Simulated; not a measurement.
# Ca2IP, ωPBEh: a self-consistent calculation at fixed positions

Program: an electronic-structure code (development build), plane waves with its own PAW datasets. The cell is strained, with displaced atoms. It was generated, and needn't be a real material.

## Input

Lengths are in Å, energies in eV and positions fractional. Keys for the starting density, mixing and convergence are left out.

```yaml
crystal:
  lattice:
    - [4.3661, 0.011864, -0.024056]
    - [-2.172775, 3.903336, -0.090557]
    - [-2.220908, 1.09387, 7.523578]
  atoms:
    - { symbol: Ca, position: [0.220328, 0.748931, 0.704735] }
    - { symbol: Ca, position: [0.774861, 0.225384, 0.31968] }
    - { symbol: I, position: [0.995745, 0.98708, 0.001224] }
    - { symbol: P, position: [0.488375, 0.517629, 0.478038] }
kpoints:
  mp_grid: { grid: [3, 3, 2], shift: [0, 0, 0] }
magnetization:
  spin_polarized: false
scf:
  occupations: { method: fermi_dirac }
hamiltonian:
  pseudopotentials: { kind: paw }
  xc: wpbeh
basis:
  ecutwfc: 420
```

## Result

The hybrid ran on the mesh above. Its free energy and density were then corrected to a 5×5×3 mesh, by adding the change that a PBE run showed between the two meshes.

- Free energy: -11913.4093 eV per cell, -2978.3523 eV per atom (its zero depends on the PAW datasets)
- Valence electrons: 42
- k-points at the start of the run: 10
- Spin: not polarised

Electrons near each atom are the smooth valence density's integral over a sphere (radii in Å: Ca 1.40, I 1.40, P 1.39). The spheres may overlap, only waves up to 11 Å⁻¹ are summed, and the values aren't ionic charges.

| Atom | Electrons |
|---|---|
| Ca 1 | 8.30 |
| Ca 2 | 8.40 |
| I 3 | 15.14 |
| P 4 | 4.49 |

Long-wave Fourier components of the smooth valence density, as the integral over the cell of the density times exp(-iG·r), in electrons:

| h k l | d, Å | Re | Im |
|---|---|---|---|
| 0 0 1 | 7.537 | 4.75 | -0.29 |
| 0 1 0 | 3.883 | 10.2 | 1.40 |
| 0 0 2 | 3.769 | 5.08 | 2.13 |
| 1 0 0 | 3.744 | 11.4 | 0.16 |
| 1 -1 -1 | 3.740 | 10.6 | -0.70 |
| 1 0 -1 | 3.658 | 1.94 | -0.94 |
| 0 1 1 | 3.632 | 2.12 | 0.90 |
| 1 -1 0 | 3.623 | 1.97 | 0.68 |
| 0 1 -1 | 3.296 | 23.8 | 2.11 |
| 1 -1 -2 | 3.132 | 22.7 | 0.32 |
| 1 0 1 | 3.114 | 22.2 | 0.00 |
| 1 0 -2 | 2.970 | 14.1 | 1.72 |
| 1 -1 1 | 2.934 | 14.5 | -2.02 |
| 0 1 2 | 2.881 | 14.7 | -0.06 |

This state isn't known to be the ground state.
